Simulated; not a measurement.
# Ba2Zn2F8, RPBE: a self-consistent calculation at fixed positions

Program: an electronic-structure code (development build), plane waves with its own PAW datasets. The cell is a slab in vacuum. It was generated, and needn't be a real material.

## Input

Lengths are in Å, energies in eV and positions fractional. Keys for the starting density, mixing and convergence are left out.

```yaml
crystal:
  lattice:
    - [4.228018, 0.0, 0.0]
    - [2.361735, 7.252223, 0.0]
    - [0.0, 0.0, 17.815278]
  atoms:
    - { symbol: Ba, position: [0.904701, 0.26749, 0.26428] }
    - { symbol: Ba, position: [0.146641, 0.702355, 0.099608] }
    - { symbol: Zn, position: [0.450171, 0.174046, 0.092994] }
    - { symbol: Zn, position: [0.57628, 0.829507, 0.258728] }
    - { symbol: F, position: [0.287657, 0.388959, 0.03123] }
    - { symbol: F, position: [0.701892, 0.60075, 0.192742] }
    - { symbol: F, position: [0.3343, 0.333297, 0.178763] }
    - { symbol: F, position: [0.671501, 0.668065, 0.020987] }
    - { symbol: F, position: [0.499573, 0.043966, 0.305734] }
    - { symbol: F, position: [0.535472, 0.959348, 0.155802] }
    - { symbol: F, position: [0.90317, 0.165765, 0.088073] }
    - { symbol: F, position: [0.109696, 0.84391, 0.246152] }
kpoints:
  mp_grid: { grid: [5, 3, 1], shift: [0.5, 0.5, 0.0] }
magnetization:
  spin_polarized: false
scf:
  occupations: { method: fermi_dirac }
  lower_state_search: "off"
hamiltonian:
  pseudopotentials: { kind: paw }
  xc: rpbe
basis:
  ecutwfc: 420
```

## Result

- Free energy: -25061.5372 eV per cell, -2088.4614 eV per atom (its zero depends on the PAW datasets)
- Energy extrapolated to zero smearing: -25061.5149 eV per cell
- Valence electrons: 100
- k-points at the start of the run: 8
- Spin: not polarised

Electrons near each atom are the smooth valence density's integral over a sphere (radii in Å: Ba 1.40, Zn 1.40, F 0.96). The spheres may overlap, only waves up to 11 Å⁻¹ are summed, and the values aren't ionic charges.

| Atom | Electrons |
|---|---|
| Ba 1 | 7.32 |
| Ba 2 | 7.38 |
| Zn 3 | 11.86 |
| Zn 4 | 11.82 |
| F 5 | 6.69 |
| F 6 | 6.70 |
| F 7 | 6.74 |
| F 8 | 6.67 |
| F 9 | 6.76 |
| F 10 | 6.75 |
| F 11 | 6.70 |
| F 12 | 6.71 |

Long-wave Fourier components of the smooth valence density, as its integral over the cell times exp(-iG·r), in electrons:

| h k l | d, Å | Re | Im |
|---|---|---|---|
| 0 0 1 | 17.815 | 43.3 | -71.3 |
| 0 0 2 | 8.908 | -20.4 | -38.6 |
| 0 1 0 | 7.252 | 9.89 | -0.96 |
| 0 1 1 | 6.717 | -3.96 | -18.1 |
| 0 1 -1 | 6.717 | -7.22 | 8.61 |
| 0 0 3 | 5.938 | -2.99 | 0.53 |
| 0 1 2 | 5.624 | -20.7 | -6.97 |
| 0 1 -2 | 5.624 | -8.26 | -11.0 |
| 0 1 3 | 4.595 | -16.7 | 4.61 |
| 0 1 -3 | 4.595 | 16.1 | -3.62 |
| 0 0 4 | 4.454 | 12.1 | -16.1 |
| 1 1 0 | 4.095 | -20.9 | 1.49 |
| 1 0 0 | 4.020 | -21.7 | 1.21 |
| 1 1 1 | 3.991 | -9.46 | 21.9 |

This state isn't known to be the ground state.
